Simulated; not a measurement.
# NH3, r2SCAN: a self-consistent calculation at fixed positions

Program: an electronic-structure code (development build), plane waves with its own PAW datasets. The system is an isolated atom, molecule or cluster in a periodic box.

## Input

Lengths are in Å, energies in eV and positions fractional. Keys for the starting density, mixing and convergence are left out.

```yaml
crystal:
  lattice:
    - [11.762956, 0.0, 0.0]
    - [0.0, 10.923077, 0.0]
    - [0.0, 0.0, 11.824573]
  atoms:
    - { symbol: "N", position: [0.494021166, 0.467558543, 0.493081776] }
    - { symbol: H, position: [0.565825296, 0.50722088, 0.431912252] }
    - { symbol: H, position: [0.524995785, 0.504915894, 0.568087748] }
    - { symbol: H, position: [0.434174704, 0.532441457, 0.471142063] }
kpoints:
  mp_grid: { grid: [1, 1, 1], shift: [0.0, 0.0, 0.0] }
magnetization:
  spin_polarized: false
scf:
  occupations: { method: fermi_dirac }
  lower_state_search: "off"
hamiltonian:
  pseudopotentials: { kind: paw }
  xc: r2scan
basis:
  ecutwfc: 500
```

## Result

- Free energy: -433.1204 eV per cell, -108.2801 eV per atom (its zero depends on the PAW datasets)
- Energy extrapolated to zero smearing: -433.1204 eV per cell
- Valence electrons: 8
- k-points at the start of the run: 1
- Spin: not polarised

Electrons near each atom are the smooth valence density's integral over a sphere (radii in Å: N 1.02, H 0.66). The spheres may overlap, only waves up to 11 Å⁻¹ are summed, and the values aren't ionic charges.

| Atom | Electrons |
|---|---|
| N 1 | 5.23 |
| H 2 | 0.72 |
| H 3 | 0.93 |
| H 4 | 0.95 |

Long-wave Fourier components of the smooth valence density, as its integral over the cell times exp(-iG·r), in electrons:

| h k l | d, Å | Re | Im |
|---|---|---|---|
| 0 0 1 | 11.825 | -7.61 | -0.39 |
| 1 0 0 | 11.763 | -7.62 | -0.07 |
| 0 1 0 | 10.923 | -7.56 | -0.90 |
| 1 0 1 | 8.339 | 7.28 | 0.45 |
| 1 0 -1 | 8.339 | 7.24 | -0.24 |
| 0 1 1 | 8.024 | 7.17 | 1.24 |
| 0 1 -1 | 8.024 | 7.22 | 0.51 |
| 1 1 0 | 8.004 | 7.19 | 0.94 |
| 1 -1 0 | 8.004 | 7.21 | -0.82 |
| 1 1 1 | 6.628 | -6.85 | -1.28 |
| 1 1 -1 | 6.628 | -6.86 | -0.62 |
| 1 -1 1 | 6.628 | -6.91 | 0.45 |
| 1 -1 -1 | 6.628 | -6.83 | 1.09 |
| 0 0 2 | 5.912 | 6.57 | 0.70 |

This state isn't known to be the ground state.
